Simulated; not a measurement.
# Bi2K2F12, a composed functional: a self-consistent calculation at fixed positions

Program: an electronic-structure code (development build), plane waves with its own PAW datasets. The cell is a known structure type with other elements put in, at an estimated volume, with no exact symmetry. It was generated, and needn't be a real material.

## Input

Lengths are in Å, energies in eV and positions fractional. Keys for the starting density, mixing and convergence are left out.

```yaml
crystal:
  lattice:
    - [5.22382647, 0.09378067, -0.00469986]
    - [0.09378067, 5.33212685, 0.01778438]
    - [-0.00901733, 0.03412563, 10.18410523]
  atoms:
    - { symbol: Bi, position: [0.018085, 0.008295, 0.263505] }
    - { symbol: Bi, position: [0.989541, 0.970871, 0.756434] }
    - { symbol: K, position: [0.504752, 0.568395, 0.984968] }
    - { symbol: K, position: [0.472896, 0.503944, 0.491152] }
    - { symbol: F, position: [0.248579, 0.686566, 0.248355] }
    - { symbol: F, position: [0.731062, 0.719112, 0.763547] }
    - { symbol: F, position: [0.743344, 0.317891, 0.257532] }
    - { symbol: F, position: [0.319582, 0.269599, 0.736868] }
    - { symbol: F, position: [0.320679, 0.154346, 0.083285] }
    - { symbol: F, position: [0.123034, 0.703513, 0.91031] }
    - { symbol: F, position: [0.755879, 0.847779, 0.098116] }
    - { symbol: F, position: [0.863067, 0.266101, 0.911823] }
    - { symbol: F, position: [0.727347, 0.120368, 0.607791] }
    - { symbol: F, position: [0.900031, 0.729342, 0.362762] }
    - { symbol: F, position: [0.265642, 0.88808, 0.602447] }
    - { symbol: F, position: [0.094595, 0.307099, 0.377819] }
kpoints:
  mp_grid: { grid: [4, 4, 2], shift: [0.5, 0.5, 0.0] }
magnetization:
  spin_polarized: false
scf:
  occupations: { method: fermi_dirac }
  lower_state_search: "off"
hamiltonian:
  pseudopotentials: { kind: paw }
  xc:
    exchange: { pbe: { weight: 1.0, kappa: 1.132, mu: 0.1032 } }
    correlation: { pbe: { weight: 1.0, beta: 0.0842 } }
basis:
  ecutwfc: 420
```

## Result

- Free energy: -36918.0831 eV per cell, -2307.3802 eV per atom (its zero depends on the PAW datasets)
- Energy extrapolated to zero smearing: -36918.0240 eV per cell
- Valence electrons: 132
- k-points at the start of the run: 16
- Spin: not polarised

Electrons near each atom are the smooth valence density's integral over a sphere (radii in Å: Bi 1.40, K 1.40, F 0.96). The spheres may overlap, only waves up to 11 Å⁻¹ are summed, and the values aren't ionic charges.

| Atom | Electrons |
|---|---|
| Bi 1 | 12.91 |
| Bi 2 | 12.71 |
| K 3 | 7.95 |
| K 4 | 7.83 |
| F 5 | 6.63 |
| F 6 | 6.70 |
| F 7 | 6.60 |
| F 8 | 6.54 |
| F 9 | 6.50 |
| F 10 | 6.61 |
| F 11 | 6.57 |
| F 12 | 6.55 |
| F 13 | 6.61 |
| F 14 | 6.72 |
| F 15 | 6.62 |
| F 16 | 6.66 |

Long-wave Fourier components of the smooth valence density, as its integral over the cell times exp(-iG·r), in electrons:

| h k l | d, Å | Re | Im |
|---|---|---|---|
| 0 0 1 | 10.184 | 2.25 | -1.35 |
| 0 1 0 | 5.330 | 13.3 | 4.33 |
| 1 0 0 | 5.221 | 20.2 | 0.17 |
| 0 0 2 | 5.092 | -20.5 | 5.47 |
| 0 1 1 | 4.735 | -2.32 | 9.53 |
| 0 1 -1 | 4.709 | -0.01 | -1.63 |
| 1 0 -1 | 4.650 | 0.48 | 9.06 |
| 1 0 1 | 4.643 | -2.72 | -3.11 |
| 1 1 0 | 3.798 | 24.1 | 5.00 |
| 0 1 2 | 3.694 | -20.5 | -20.1 |
| 0 1 -2 | 3.669 | -16.6 | 19.0 |
| 1 -1 0 | 3.665 | 23.5 | -2.10 |
| 1 0 -2 | 3.649 | -23.0 | -23.7 |
| 1 0 2 | 3.642 | -26.5 | 18.9 |

This state isn't known to be the ground state.
